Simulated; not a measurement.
# YPd2Si2, r2SCAN: a self-consistent calculation at fixed positions

Program: an electronic-structure code (development build), plane waves with its own PAW datasets. The cell is a known structure type with other elements put in, at an estimated volume. It was generated, and needn't be a real material.

## Input

Lengths are in Å, energies in eV and positions fractional. Keys for the starting density, mixing and convergence are left out.

```yaml
crystal:
  lattice:
    - [0.0, 4.186315, 0.0]
    - [4.186315, 0.0, 0.0]
    - [2.093157, 2.093157, -4.803679]
  atoms:
    - { symbol: "Y", position: [0.0, 0.0, 0.0] }
    - { symbol: Pd, position: [0.75, 0.25, 0.5] }
    - { symbol: Pd, position: [0.25, 0.75, 0.5] }
    - { symbol: Si, position: [0.375, 0.375, 0.25] }
    - { symbol: Si, position: [0.625, 0.625, 0.75] }
kpoints:
  mp_grid: { grid: [5, 5, 4], shift: [0.5, 0.5, 0.0] }
magnetization:
  spin_polarized: false
scf:
  occupations: { method: gaussian, width: 0.1935 }
  lower_state_search: "off"
hamiltonian:
  pseudopotentials: { kind: paw }
  xc: r2scan
basis:
  ecutwfc: 500
```

## Result

- Free energy: -19114.2021 eV per cell, -3822.8404 eV per atom (its zero depends on the PAW datasets)
- Energy extrapolated to zero smearing: -19114.1808 eV per cell
- Valence electrons: 55
- k-points at the start of the run: 33
- Spin: not polarised

Electrons near each atom are the smooth valence density's integral over a sphere (radii in Å: Y 1.40, Pd 1.40, Si 1.40). The spheres may overlap, only waves up to 11 Å⁻¹ are summed, and the values aren't ionic charges.

| Atom | Electrons |
|---|---|
| Y 1 | 8.79 |
| Pd 2 | 17.67 |
| Pd 3 | 17.67 |
| Si 4 | 3.77 |
| Si 5 | 3.77 |

Long-wave Fourier components of the smooth valence density, as its integral over the cell times exp(-iG·r), in electrons:

| h k l | d, Å | Re | Im |
|---|---|---|---|
| 0 0 1 | 4.804 | -22.2 | 0.00 |
| 0 1 0 | 3.838 | 4.02 | 0.00 |
| 0 1 1 | 3.838 | 4.02 | 0.00 |
| 1 0 0 | 3.838 | 4.02 | 0.00 |
| 1 0 1 | 3.838 | 4.02 | 0.00 |
| 1 1 1 | 2.960 | -16.0 | 0.00 |
| 1 -1 0 | 2.960 | -16.0 | 0.00 |
| 0 1 -1 | 2.544 | 4.98 | 0.00 |
| 1 0 -1 | 2.544 | 4.98 | 0.00 |
| 0 1 2 | 2.544 | 5.00 | 0.00 |
| 1 0 2 | 2.544 | 5.00 | 0.00 |
| 1 1 0 | 2.520 | 24.0 | 0.00 |
| 1 -1 1 | 2.520 | 24.0 | 0.00 |
| 1 -1 -1 | 2.520 | 24.0 | 0.00 |

This state isn't known to be the ground state.
